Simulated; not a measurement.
# AlPO4, r2SCAN: a self-consistent calculation at fixed positions

Program: an electronic-structure code (development build), plane waves with its own PAW datasets. The cell is a known structure type with other elements put in, at an estimated volume. It was generated, and needn't be a real material.

## Input

Lengths are in Å, energies in eV and positions fractional. Keys for the starting density, mixing and convergence are left out.

```yaml
crystal:
  lattice:
    - [-2.404126, 2.404126, 3.257836]
    - [2.404126, -2.404126, 3.257836]
    - [2.404126, 2.404126, -3.257836]
  atoms:
    - { symbol: Al, position: [0.0, 0.0, 0.0] }
    - { symbol: P, position: [0.25, 0.75, 0.5] }
    - { symbol: O, position: [0.389, 0.35, 0.503] }
    - { symbol: O, position: [0.65, 0.153, 0.039] }
    - { symbol: O, position: [0.847, 0.886, 0.497] }
    - { symbol: O, position: [0.114, 0.611, 0.961] }
kpoints:
  mp_grid: { grid: [5, 5, 5], shift: [0.0, 0.0, 0.0] }
magnetization:
  spin_polarized: false
scf:
  occupations: { method: fermi_dirac }
  lower_state_search: "off"
hamiltonian:
  pseudopotentials: { kind: paw }
  xc: r2scan
basis:
  ecutwfc: 500
```

## Result

- Free energy: -3569.9217 eV per cell, -594.9870 eV per atom (its zero depends on the PAW datasets)
- Energy extrapolated to zero smearing: -3569.9207 eV per cell
- Valence electrons: 32
- k-points at the start of the run: 21
- Spin: not polarised

Electrons near each atom are the smooth valence density's integral over a sphere (radii in Å: Al 1.40, P 1.39, O 0.95). The spheres may overlap, only waves up to 11 Å⁻¹ are summed, and the values aren't ionic charges.

| Atom | Electrons |
|---|---|
| Al 1 | 3.23 |
| P 2 | 4.31 |
| O 3 | 5.52 |
| O 4 | 5.52 |
| O 5 | 5.52 |
| O 6 | 5.52 |

Long-wave Fourier components of the smooth valence density, as the integral over the cell of the density times exp(-iG·r), in electrons:

| h k l | d, Å | Re | Im |
|---|---|---|---|
| 0 1 0 | 3.869 | 0.69 | 0.58 |
| 0 1 -1 | 3.869 | 0.69 | -0.58 |
| 1 0 0 | 3.869 | 0.69 | -0.58 |
| 1 0 -1 | 3.869 | 0.69 | 0.58 |
| 0 0 1 | 3.400 | -1.40 | 0.00 |
| 1 -1 0 | 3.400 | -1.40 | 0.00 |
| 1 1 -1 | 3.258 | 0.46 | 0.00 |
| 1 -1 1 | 2.404 | -13.6 | 0.00 |
| 1 -1 -1 | 2.404 | -13.6 | 0.00 |
| 0 2 -1 | 2.352 | 0.86 | -14.2 |
| 1 1 0 | 2.352 | 0.86 | 14.2 |
| 1 1 -2 | 2.352 | 0.86 | 14.2 |
| 2 0 -1 | 2.352 | 0.86 | -14.2 |
| 0 1 1 | 2.042 | -2.06 | -1.37 |

This state isn't known to be the ground state.
